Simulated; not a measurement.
# LuKS2, r2SCAN: a self-consistent calculation at fixed positions

Program: an electronic-structure code (development build), plane waves with its own PAW datasets. The cell is strained, with displaced atoms. It was generated, and needn't be a real material.

## Input

Lengths are in Å, energies in eV and positions fractional. Keys for the starting density, mixing and convergence are left out.

```yaml
crystal:
  lattice:
    - [3.880173, 0.000684, -0.004054]
    - [-1.939495, 3.370638, 0.00324]
    - [-1.947373, 1.125905, 7.177161]
  atoms:
    - { symbol: Lu, position: [0.55502, 0.55149, 0.521566] }
    - { symbol: K, position: [0.031812, 0.989869, 0.000847] }
    - { symbol: S, position: [0.18096, 0.755968, 0.689932] }
    - { symbol: S, position: [0.776149, 0.270545, 0.325129] }
kpoints:
  mp_grid: { grid: [5, 5, 3], shift: [0.0, 0.5, 0.0] }
magnetization:
  spin_polarized: false
scf:
  occupations: { method: fermi_dirac }
  lower_state_search: "off"
hamiltonian:
  pseudopotentials: { kind: paw }
  xc: r2scan
basis:
  ecutwfc: 500
```

## Result

- Free energy: -18105.4402 eV per cell, -4526.3601 eV per atom (its zero depends on the PAW datasets)
- Energy extrapolated to zero smearing: -18105.4402 eV per cell
- Valence electrons: 46
- k-points at the start of the run: 38
- Spin: not polarised

Electrons near each atom are the smooth valence density's integral over a sphere (radii in Å: Lu 1.40, K 1.40, S 1.32). The spheres may overlap, only waves up to 11 Å⁻¹ are summed, and the values aren't ionic charges.

| Atom | Electrons |
|---|---|
| Lu 1 | 23.13 |
| K 2 | 7.87 |
| S 3 | 5.65 |
| S 4 | 5.49 |

Long-wave Fourier components of the smooth valence density, as its integral over the cell times exp(-iG·r), in electrons:

| h k l | d, Å | Re | Im |
|---|---|---|---|
| 0 0 1 | 7.175 | -19.3 | 3.22 |
| 0 0 2 | 3.587 | 19.3 | -4.66 |
| 0 1 0 | 3.330 | -12.0 | 6.18 |
| 1 -1 -1 | 3.323 | -11.7 | -3.15 |
| 1 0 0 | 3.322 | -9.76 | 5.32 |
| 0 1 1 | 3.217 | 16.0 | -6.92 |
| 1 0 -1 | 3.212 | 16.8 | -5.92 |
| 1 -1 0 | 3.208 | 17.3 | -3.09 |
| 0 1 -1 | 2.856 | 25.9 | -2.95 |
| 1 -1 -2 | 2.854 | 24.8 | 4.19 |
| 1 0 1 | 2.850 | 23.2 | -8.33 |
| 0 1 2 | 2.655 | -5.49 | 8.60 |
| 1 0 -2 | 2.652 | -9.38 | 0.91 |
| 1 -1 1 | 2.647 | -8.81 | 1.77 |

This state isn't known to be the ground state.
